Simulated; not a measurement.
# Hg2CuHf, a composed functional: a self-consistent calculation at fixed positions

Program: an electronic-structure code (development build), plane waves with its own PAW datasets. The cell is strained, with displaced atoms. It was generated, and needn't be a real material.

## Input

Lengths are in Å, energies in eV and positions fractional. Keys for the starting density, mixing and convergence are left out.

```yaml
crystal:
  lattice:
    - [0.086718, 3.525978, 3.364556]
    - [3.561575, 0.030306, 3.420968]
    - [3.677129, 3.697944, -0.085248]
  atoms:
    - { symbol: Hg, position: [0.960379, 0.016948, 0.985445] }
    - { symbol: Hg, position: [0.742936, 0.757513, 0.744785] }
    - { symbol: Cu, position: [0.487198, 0.503971, 0.498084], spin: 1.0 }
    - { symbol: Hf, position: [0.226207, 0.260717, 0.27739] }
kpoints:
  mp_grid: { grid: [3, 3, 3], shift: [0, 0, 0] }
magnetization:
  spin_polarized: true
scf:
  occupations: { method: fermi_dirac }
hamiltonian:
  pseudopotentials: { kind: paw }
  xc:
    exchange: pbe
    correlation: pbe
    exx: { coeff: 0.392, omega: 0.252 }
basis:
  ecutwfc: 420
```

## Result

The hybrid ran on the mesh above. Its free energy and density were then corrected to a 5×5×4 mesh, by adding the change that a PBE run showed between the two meshes.

- Free energy: -49981.8263 eV per cell, -12495.4566 eV per atom (its zero depends on the PAW datasets)
- Valence electrons: 85
- k-points at the start of the run: 14
- Spin: collinear, with every site's spin moment under 0.01 μB

Electrons near each atom are the smooth valence density's integral over a sphere (radii in Å: Hg 1.40, Cu 1.40, Hf 1.40). The spheres may overlap, only waves up to 11 Å⁻¹ are summed, and the values aren't ionic charges.

| Atom | Electrons |
|---|---|
| Hg 1 | 18.67 |
| Hg 2 | 18.54 |
| Cu 3 | 18.31 |
| Hf 4 | 23.53 |

Long-wave Fourier components of the smooth valence density, as its integral over the cell times exp(-iG·r), in electrons:

| h k l | d, Å | Re | Im |
|---|---|---|---|
| 0 0 1 | 4.221 | -5.07 | -3.50 |
| 1 1 1 | 4.086 | 0.90 | 7.30 |
| 0 1 0 | 4.048 | -1.79 | -6.12 |
| 1 0 0 | 3.961 | 0.75 | -2.26 |
| 1 0 1 | 3.590 | -4.20 | 5.58 |
| 0 1 1 | 3.572 | -2.78 | 4.34 |
| 1 1 0 | 3.433 | -3.20 | 1.34 |
| 1 1 2 | 2.606 | 50.0 | 1.24 |
| 0 1 -1 | 2.532 | 49.5 | -1.83 |
| 1 0 -1 | 2.483 | 48.0 | 7.38 |
| 1 2 1 | 2.467 | 48.4 | -0.64 |
| 1 -1 0 | 2.464 | 47.5 | 9.09 |
| 2 1 1 | 2.433 | 46.7 | 8.25 |
| 1 0 2 | 2.216 | -0.52 | 6.88 |

This state isn't known to be the ground state.
